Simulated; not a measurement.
# URh3, r2SCAN: a self-consistent calculation at fixed positions

Program: an electronic-structure code (development build), plane waves with its own PAW datasets. The cell matches entry 2310891 of the Crystallography Open Database, at 1.037 times its volume per atom.

## Input

Lengths are in Å, energies in eV and positions fractional. Keys for the starting density, mixing and convergence are left out.

```yaml
crystal:
  lattice:
    - [4.03919743, 0.0, 0.0]
    - [0.0, 4.03919743, 0.0]
    - [0.0, 0.0, 4.03919743]
  atoms:
    - { symbol: U, position: [0.0, 0.0, 0.0] }
    - { symbol: Rh, position: [0.0, 0.5, 0.5] }
    - { symbol: Rh, position: [0.5, 0.0, 0.5] }
    - { symbol: Rh, position: [0.5, 0.5, 0.0] }
kpoints:
  mp_grid: { grid: [5, 5, 5], shift: [0.5, 0.5, 0.5] }
magnetization:
  spin_polarized: true
scf:
  occupations: { method: gaussian, width: 0.0738 }
hamiltonian:
  pseudopotentials: { kind: paw }
  xc: r2scan
basis:
  ecutwfc: 500
```

## Result

- Free energy: -33347.5960 eV per cell, -8336.8990 eV per atom (its zero depends on the PAW datasets)
- Energy extrapolated to zero smearing: -33347.5923 eV per cell
- Valence electrons: 65
- k-points at the start of the run: 63 (the crystal's symmetry wasn't imposed)
- Spin: collinear
- Total spin moment of the cell: about 0.3 μB

Electrons near each atom are the smooth valence density's integral over a sphere (radii in Å: U 1.40, Rh 1.40). The spheres may overlap, only waves up to 11 Å⁻¹ are summed, and the values aren't ionic charges. The spin moments are the program's own, from other spheres that don't overlap.

| Atom | Electrons | Spin moment, μB |
|---|---|---|
| U 1 | 11.06 | 0.72 |
| Rh 2 | 16.40 | -0.20 |
| Rh 3 | 16.40 | -0.18 |
| Rh 4 | 16.40 | -0.18 |

Long-wave Fourier components of the smooth valence density, as the integral over the cell of the density times exp(-iG·r), in electrons:

| h k l | d, Å | Re | Im |
|---|---|---|---|
| 0 0 1 | 4.039 | -5.00 | 0.00 |
| 0 1 0 | 4.039 | -5.00 | 0.00 |
| 1 0 0 | 4.039 | -5.01 | 0.00 |
| 0 1 1 | 2.856 | -5.36 | 0.00 |
| 0 1 -1 | 2.856 | -5.36 | 0.00 |
| 1 0 1 | 2.856 | -5.36 | 0.00 |
| 1 0 -1 | 2.856 | -5.36 | 0.00 |
| 1 1 0 | 2.856 | -5.36 | 0.00 |
| 1 -1 0 | 2.856 | -5.36 | 0.00 |
| 1 1 1 | 2.332 | 27.8 | 0.00 |
| 1 1 -1 | 2.332 | 27.8 | 0.00 |
| 1 -1 1 | 2.332 | 27.8 | 0.00 |
| 1 -1 -1 | 2.332 | 27.8 | 0.00 |
| 0 0 2 | 2.020 | 22.2 | 0.00 |

This state isn't known to be the ground state. An open f shell has many self-consistent states, and a run often ends in a higher one.
